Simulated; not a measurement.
# Sr3Li4Sb4, r2SCAN with spin-orbit coupling: a self-consistent calculation at fixed positions

Program: an electronic-structure code (development build), plane waves with its own PAW datasets. The cell is a crystal's, with a point defect. It was generated, and needn't be a real material.

## Input

Lengths are in Å, energies in eV and positions fractional. Keys for the starting density, mixing and convergence are left out.

```yaml
crystal:
  lattice:
    - [8.178443, -0.02253, -0.004886]
    - [-0.01349, 4.901377, -0.030903]
    - [-0.005135, -0.054248, 8.638525]
  atoms:
    - { symbol: Sr, position: [0.008639, 0.246064, 0.29065] }
    - { symbol: Sr, position: [0.4953, 0.76088, 0.801054] }
    - { symbol: Sr, position: [0.990022, 0.751925, 0.707325] }
    - { symbol: Li, position: [0.350006, 0.746063, 0.421689] }
    - { symbol: Li, position: [0.15493, 0.246184, 0.928229] }
    - { symbol: Li, position: [0.820115, 0.76116, 0.082097] }
    - { symbol: Li, position: [0.657588, 0.236509, 0.577157] }
    - { symbol: Sb, position: [0.274739, 0.238599, 0.59292] }
    - { symbol: Sb, position: [0.226814, 0.760634, 0.085285] }
    - { symbol: Sb, position: [0.778451, 0.234285, 0.896314] }
    - { symbol: Sb, position: [0.717008, 0.743751, 0.423459] }
kpoints:
  mp_grid: { grid: [3, 4, 2], shift: [0.0, 0.5, 0.5] }
magnetization:
  noncollinear: true
  spin_orbit: true
scf:
  occupations: { method: fermi_dirac, width: 0.1041 }
hamiltonian:
  pseudopotentials: { kind: paw_fr }
  xc: r2scan
basis:
  ecutwfc: 500
```

## Result

- Free energy: -37435.4673 eV per cell, -3403.2243 eV per atom (its zero depends on the PAW datasets)
- Energy extrapolated to zero smearing: -37435.3496 eV per cell
- Valence electrons: 102
- k-points at the start of the run: 12
- Spin: spinor wavefunctions, with every site's spin moment under 0.01 μB

Electrons near each atom are the smooth valence density's integral over a sphere (radii in Å: Sr 1.40, Li 1.40, Sb 1.40). The spheres may overlap, only waves up to 11 Å⁻¹ are summed, and the values aren't ionic charges.

| Atom | Electrons |
|---|---|
| Sr 1 | 7.96 |
| Sr 2 | 7.99 |
| Sr 3 | 8.00 |
| Li 4 | 2.48 |
| Li 5 | 2.59 |
| Li 6 | 2.49 |
| Li 7 | 2.60 |
| Sb 8 | 13.16 |
| Sb 9 | 13.12 |
| Sb 10 | 13.16 |
| Sb 11 | 13.13 |

Long-wave Fourier components of the smooth valence density, as its integral over the cell times exp(-iG·r), in electrons:

| h k l | d, Å | Re | Im |
|---|---|---|---|
| 0 0 1 | 8.638 | -2.69 | 10.7 |
| 1 0 0 | 8.178 | 7.68 | -0.11 |
| 1 0 -1 | 5.942 | 7.69 | 4.99 |
| 1 0 1 | 5.935 | 3.82 | -8.11 |
| 0 1 0 | 4.901 | 3.52 | 6.91 |
| 0 0 2 | 4.319 | 8.14 | 3.35 |
| 0 1 -1 | 4.286 | -8.43 | 0.62 |
| 0 1 1 | 4.240 | 11.2 | 3.31 |
| 1 -1 0 | 4.214 | 0.83 | 6.90 |
| 1 1 0 | 4.194 | -0.62 | -8.09 |
| 2 0 0 | 4.089 | -27.0 | -0.21 |
| 1 0 -2 | 3.821 | 25.3 | 2.89 |
| 1 0 2 | 3.817 | -37.6 | -3.68 |
| 1 -1 1 | 3.803 | -24.1 | 1.95 |

This state isn't known to be the ground state.
